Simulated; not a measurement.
# In4Li2Ru2, r2SCAN: a self-consistent calculation at fixed positions

Program: an electronic-structure code (development build), plane waves with its own PAW datasets. The cell is strained, with displaced atoms. It was generated, and needn't be a real material.

## Input

Lengths are in Å, energies in eV and positions fractional. Keys for the starting density, mixing and convergence are left out.

```yaml
crystal:
  lattice:
    - [-3.160243, 6.321336, 3.170973]
    - [3.151197, 0.002662, 3.156602]
    - [3.159192, 3.162809, -0.005333]
  atoms:
    - { symbol: In, position: [0.131204, 0.367353, 0.265526] }
    - { symbol: In, position: [0.625989, 0.89266, 0.239143] }
    - { symbol: In, position: [0.366126, 0.133147, 0.769322] }
    - { symbol: In, position: [0.870125, 0.621546, 0.753441] }
    - { symbol: Li, position: [0.002611, 0.025153, 0.980566] }
    - { symbol: Li, position: [0.494647, 0.494459, 0.997605] }
    - { symbol: Ru, position: [0.250423, 0.770066, 0.486757] }
    - { symbol: Ru, position: [0.742055, 0.252077, 0.48901] }
kpoints:
  mp_grid: { grid: [3, 5, 5], shift: [0.0, 0.5, 0.0] }
magnetization:
  spin_polarized: false
scf:
  occupations: { method: fermi_dirac }
  lower_state_search: "off"
hamiltonian:
  pseudopotentials: { kind: paw }
  xc: r2scan
basis:
  ecutwfc: 500
```

## Result

- Free energy: -34640.2301 eV per cell, -4330.0288 eV per atom (its zero depends on the PAW datasets)
- Energy extrapolated to zero smearing: -34640.1666 eV per cell
- Valence electrons: 90
- k-points at the start of the run: 38
- Spin: not polarised

Electrons near each atom are the smooth valence density's integral over a sphere (radii in Å: In 1.40, Li 1.40, Ru 1.40). The spheres may overlap, only waves up to 11 Å⁻¹ are summed, and the values aren't ionic charges.

| Atom | Electrons |
|---|---|
| In 1 | 11.71 |
| In 2 | 11.71 |
| In 3 | 11.73 |
| In 4 | 11.68 |
| Li 5 | 3.02 |
| Li 6 | 3.04 |
| Ru 7 | 15.36 |
| Ru 8 | 15.31 |

Long-wave Fourier components of the smooth valence density, as its integral over the cell times exp(-iG·r), in electrons:

| h k l | d, Å | Re | Im |
|---|---|---|---|
| 1 0 0 | 7.307 | -0.83 | -0.62 |
| 1 0 1 | 3.814 | -1.29 | 1.02 |
| 0 1 0 | 3.809 | 1.82 | -2.02 |
| 0 1 1 | 3.806 | -0.11 | -1.35 |
| 0 0 1 | 3.655 | -17.5 | -1.47 |
| 2 0 0 | 3.654 | -20.9 | -1.05 |
| 1 1 1 | 3.647 | -18.1 | -0.62 |
| 1 -1 0 | 3.643 | -17.6 | -1.87 |
| 1 1 0 | 3.163 | -7.46 | -0.74 |
| 2 0 1 | 3.161 | -7.46 | 3.58 |
| 1 -1 -1 | 3.157 | -7.20 | -2.07 |
| 1 0 -1 | 2.906 | -0.64 | -0.34 |
| 2 1 1 | 2.901 | 2.90 | -0.01 |
| 2 -1 0 | 2.896 | 0.46 | -1.72 |

This state isn't known to be the ground state.
